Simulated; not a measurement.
# Co5Ag5O10, a composed functional: a self-consistent calculation at fixed positions

Program: an electronic-structure code (development build), plane waves with its own PAW datasets. The cell is a slab in vacuum. It was generated, and needn't be a real material.

## Input

Lengths are in Å, energies in eV and positions fractional. Keys for the starting density, mixing and convergence are left out.

```yaml
crystal:
  lattice:
    - [2.962235, 0.0, 0.0]
    - [-1.496186, 6.093207, 0.0]
    - [0.0, 0.0, 20.779475]
  atoms:
    - { symbol: Co, position: [0.658944, 0.501456, 0.025503] }
    - { symbol: Co, position: [0.087602, 0.448789, 0.143564] }
    - { symbol: Co, position: [0.424277, 0.333848, 0.263741] }
    - { symbol: Co, position: [0.058609, 0.317628, 0.378074] }
    - { symbol: Co, position: [0.382969, 0.272347, 0.510023] }
    - { symbol: Ag, position: [0.332333, 0.954045, 0.085572] }
    - { symbol: Ag, position: [0.810923, 0.929099, 0.216616] }
    - { symbol: Ag, position: [0.182423, 0.837488, 0.323182] }
    - { symbol: Ag, position: [0.711668, 0.775596, 0.44601] }
    - { symbol: Ag, position: [0.062741, 0.70899, 0.579048] }
    - { symbol: O, position: [0.410232, 0.282696, 0.090022] }
    - { symbol: O, position: [0.895957, 0.22818, 0.220851] }
    - { symbol: O, position: [0.409768, 0.186808, 0.332372] }
    - { symbol: O, position: [0.83336, 0.128955, 0.470575] }
    - { symbol: O, position: [0.344005, 0.077517, 0.590658] }
    - { symbol: O, position: [0.166818, 0.637413, 0.073369] }
    - { symbol: O, position: [0.59818, 0.556198, 0.19213] }
    - { symbol: O, position: [0.093783, 0.47842, 0.316275] }
    - { symbol: O, position: [0.512033, 0.429672, 0.448316] }
    - { symbol: O, position: [0.994342, 0.395588, 0.556592] }
kpoints:
  mp_grid: { grid: [6, 3, 1], shift: [0.0, 0.5, 0.0] }
magnetization:
  spin_polarized: false
scf:
  occupations: { method: fermi_dirac }
  lower_state_search: "off"
hamiltonian:
  pseudopotentials: { kind: paw }
  xc:
    exchange: { pbe: { weight: 1.0, kappa: 1.03, mu: 0.2243 } }
    correlation: pbe
basis:
  ecutwfc: 420
```

## Result

- Free energy: -69304.7576 eV per cell, -3465.2379 eV per atom (its zero depends on the PAW datasets)
- Energy extrapolated to zero smearing: -69304.5261 eV per cell
- Valence electrons: 240
- k-points at the start of the run: 10
- Spin: not polarised

Electrons near each atom are the smooth valence density's integral over a sphere (radii in Å: Co 1.39, Ag 1.40, O 0.95). The spheres may overlap, only waves up to 11 Å⁻¹ are summed, and the values aren't ionic charges.

| Atom | Electrons |
|---|---|
| Co 1 | 16.73 |
| Co 2 | 17.48 |
| Co 3 | 18.48 |
| Co 4 | 18.10 |
| Co 5 | 18.52 |
| Ag 6 | 18.29 |
| Ag 7 | 18.46 |
| Ag 8 | 18.14 |
| Ag 9 | 18.04 |
| Ag 10 | 18.04 |
| O 11 | 5.63 |
| O 12 | 5.83 |
| O 13 | 5.83 |
| O 14 | 5.62 |
| O 15 | 5.33 |
| O 16 | 5.73 |
| O 17 | 5.65 |
| O 18 | 5.83 |
| O 19 | 5.80 |
| O 20 | 5.61 |

Long-wave Fourier components of the smooth valence density, as the integral over the cell of the density times exp(-iG·r), in electrons:

| h k l | d, Å | Re | Im |
|---|---|---|---|
| 0 0 1 | 20.779 | -39.9 | -111 |
| 0 0 2 | 10.390 | 23.9 | -27.0 |
| 0 0 3 | 6.926 | -12.3 | -4.00 |
| 0 1 0 | 6.093 | -21.0 | -11.3 |
| 0 1 1 | 5.847 | -20.7 | 9.82 |
| 0 1 -1 | 5.847 | 7.79 | 2.60 |
| 0 1 2 | 5.256 | -6.60 | 10.2 |
| 0 1 -2 | 5.256 | -25.3 | -0.07 |
| 0 0 4 | 5.195 | 6.13 | -37.4 |
| 0 1 3 | 4.575 | -1.57 | 14.2 |
| 0 1 -3 | 4.575 | -5.08 | 2.88 |
| 0 0 5 | 4.156 | -2.69 | -8.89 |
| 0 1 4 | 3.953 | -0.41 | -10.5 |
| 0 1 -4 | 3.953 | -3.93 | -16.0 |

This state isn't known to be the ground state. Spin polarisation was switched off, and a magnetic state may lie much lower.
